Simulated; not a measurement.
# Cd2Ge2Li4S8, PBE: a self-consistent calculation at fixed positions

Program: an electronic-structure code (development build), plane waves with its own PAW datasets. The cell matches entry 4302973 of the Crystallography Open Database, at 1.006 times its volume per atom.

## Input

Lengths are in Å, energies in eV and positions fractional. Keys for the starting density, mixing and convergence are left out.

```yaml
crystal:
  lattice:
    - [7.751715, 0.0, 0.0]
    - [0.0, 6.862473, 0.0]
    - [0.0, 0.0, 6.380583]
  atoms:
    - { symbol: Cd, position: [0.0, 0.85255, 0.37172] }
    - { symbol: Cd, position: [0.5, 0.14745, 0.87172] }
    - { symbol: Ge, position: [0.5, 0.82613, 0.37507] }
    - { symbol: Ge, position: [0.0, 0.17387, 0.87507] }
    - { symbol: Li, position: [0.7546, 0.6689, 0.877] }
    - { symbol: Li, position: [0.7454, 0.3311, 0.377] }
    - { symbol: Li, position: [0.2454, 0.6689, 0.877] }
    - { symbol: Li, position: [0.2546, 0.3311, 0.377] }
    - { symbol: S, position: [0.0, 0.86589, 0.77174] }
    - { symbol: S, position: [0.5, 0.13411, 0.27174] }
    - { symbol: S, position: [0.72929, 0.66872, 0.25376] }
    - { symbol: S, position: [0.77071, 0.33128, 0.75376] }
    - { symbol: S, position: [0.27071, 0.66872, 0.25376] }
    - { symbol: S, position: [0.22929, 0.33128, 0.75376] }
    - { symbol: S, position: [0.5, 0.80719, 0.72108] }
    - { symbol: S, position: [0.0, 0.19281, 0.22108] }
kpoints:
  mp_grid: { grid: [3, 3, 3], shift: [0.5, 0.0, 0.5] }
magnetization:
  spin_polarized: false
scf:
  occupations: { method: fermi_dirac, width: 0.0384 }
  lower_state_search: "off"
hamiltonian:
  pseudopotentials: { kind: paw }
  xc: pbe
basis:
  ecutwfc: 420
```

## Result

- Free energy: -33147.9707 eV per cell, -2071.7482 eV per atom (its zero depends on the PAW datasets)
- Energy extrapolated to zero smearing: -33147.9707 eV per cell
- Valence electrons: 128
- k-points at the start of the run: 8
- Spin: not polarised

Electrons near each atom are the smooth valence density's integral over a sphere (radii in Å: Cd 1.40, Ge 1.40, Li 1.40, S 1.32). The spheres may overlap, only waves up to 11 Å⁻¹ are summed, and the values aren't ionic charges.

| Atom | Electrons |
|---|---|
| Cd 1 | 18.73 |
| Cd 2 | 18.73 |
| Ge 3 | 13.39 |
| Ge 4 | 13.39 |
| Li 5 | 2.88 |
| Li 6 | 2.88 |
| Li 7 | 2.88 |
| Li 8 | 2.88 |
| S 9 | 5.41 |
| S 10 | 5.41 |
| S 11 | 5.41 |
| S 12 | 5.41 |
| S 13 | 5.41 |
| S 14 | 5.41 |
| S 15 | 5.43 |
| S 16 | 5.43 |

Long-wave Fourier components of the smooth valence density, as its integral over the cell times exp(-iG·r), in electrons:

| h k l | d, Å | Re | Im |
|---|---|---|---|
| 0 1 0 | 6.862 | 29.0 | 0.00 |
| 1 1 0 | 5.138 | 0.00 | 2.60 |
| 1 -1 0 | 5.138 | 0.00 | -2.60 |
| 1 0 1 | 4.926 | -3.67 | -5.17 |
| 1 0 -1 | 4.926 | -3.67 | 5.17 |
| 0 1 1 | 4.673 | 28.7 | -28.1 |
| 0 1 -1 | 4.673 | -28.7 | -28.1 |
| 1 1 1 | 4.002 | -4.78 | -5.14 |
| 1 1 -1 | 4.002 | -4.78 | 5.14 |
| 1 -1 1 | 4.002 | -4.78 | -5.14 |
| 1 -1 -1 | 4.002 | -4.78 | 5.14 |
| 2 0 0 | 3.876 | 44.2 | 0.00 |
| 0 2 0 | 3.431 | -36.5 | 0.00 |
| 2 1 0 | 3.375 | 43.0 | 0.00 |

This state isn't known to be the ground state.
